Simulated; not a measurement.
# TeBrRh3S3, r2SCAN with spin-orbit coupling: a self-consistent calculation at fixed positions

Program: an electronic-structure code (development build), plane waves with its own PAW datasets. The cell is a known structure type with other elements put in, at an estimated volume. It was generated, and needn't be a real material.

## Input

Lengths are in Å, energies in eV and positions fractional. Keys for the starting density, mixing and convergence are left out.

```yaml
crystal:
  lattice:
    - [3.714843, 2.144766, 3.499873]
    - [-3.714843, 2.144766, 3.499873]
    - [0.0, -4.289531, 3.499873]
  atoms:
    - { symbol: Te, position: [0.25, 0.25, 0.25] }
    - { symbol: Br, position: [0.5691, 0.5691, 0.5691] }
    - { symbol: Rh, position: [0.7684, 0.1991, 0.7684], spin: 1, spin_axis: [0.0, -0.77482, 0.63218] }
    - { symbol: Rh, position: [0.7684, 0.7684, 0.1991], spin: 1, spin_axis: [0.0, -0.77482, 0.63218] }
    - { symbol: Rh, position: [0.1991, 0.7684, 0.7684], spin: 1, spin_axis: [0.0, -0.77482, 0.63218] }
    - { symbol: S, position: [0.9734, 0.4641, 0.9734] }
    - { symbol: S, position: [0.9734, 0.9734, 0.4641] }
    - { symbol: S, position: [0.4641, 0.9734, 0.9734] }
kpoints:
  mp_grid: { grid: [4, 4, 4], shift: [0.5, 0.5, 0.5] }
magnetization:
  noncollinear: true
  spin_orbit: true
scf:
  occupations: { method: methfessel_paxton, width: 0.0487 }
hamiltonian:
  pseudopotentials: { kind: paw_fr }
  xc: r2scan
basis:
  ecutwfc: 500
```

## Result

- Free energy: -31714.3461 eV per cell, -3964.2933 eV per atom (its zero depends on the PAW datasets)
- Energy extrapolated to zero smearing: -31714.3460 eV per cell
- Valence electrons: 92
- k-points at the start of the run: 32
- Spin: spinor wavefunctions
- Total spin moment of the cell: about (0.0, -0.4, 0.4) μB

Electrons near each atom are the smooth valence density's integral over a sphere (radii in Å: Te 1.40, Br 1.40, Rh 1.40, S 1.32). The spheres may overlap, only waves up to 11 Å⁻¹ are summed, and the values aren't ionic charges. The spin moments are the program's own, under a smooth weight round each atom that overlaps its neighbours', so an atom can show some of a neighbour's spin and they needn't add up to the total.

| Atom | Electrons | Spin moment (x, y, z), μB |
|---|---|---|
| Te 1 | 14.14 | 0.00, 0.00, 0.00 |
| Br 2 | 6.34 | 0.00, -0.01, 0.01 |
| Rh 3 | 16.34 | 0.00, -0.11, 0.09 |
| Rh 4 | 16.34 | 0.00, -0.10, 0.09 |
| Rh 5 | 16.34 | 0.00, -0.11, 0.09 |
| S 6 | 5.56 | 0.00, -0.01, 0.01 |
| S 7 | 5.56 | 0.00, -0.02, 0.01 |
| S 8 | 5.56 | 0.00, -0.01, 0.01 |

Long-wave Fourier components of the smooth valence density, as its integral over the cell times exp(-iG·r), in electrons:

| h k l | d, Å | Re | Im |
|---|---|---|---|
| 0 1 0 | 5.486 | 7.78 | 4.76 |
| 1 0 0 | 5.486 | 7.78 | 4.76 |
| 0 0 1 | 5.486 | 7.78 | 4.76 |
| 1 1 0 | 4.068 | 0.77 | 3.41 |
| 0 1 1 | 4.068 | 0.77 | 3.41 |
| 1 0 1 | 4.068 | 0.77 | 3.41 |
| 0 1 -1 | 3.715 | 1.23 | 0.00 |
| 1 0 -1 | 3.715 | 1.23 | 0.00 |
| 1 -1 0 | 3.715 | 1.23 | 0.00 |
| 1 1 1 | 3.500 | -12.3 | 44.5 |
| 1 1 -1 | 3.076 | -9.37 | -39.8 |
| 1 -1 -1 | 3.076 | -9.37 | 39.7 |
| 1 -1 1 | 3.076 | -9.37 | -39.7 |
| 0 2 0 | 2.743 | -28.2 | -0.85 |

This state isn't known to be the ground state.
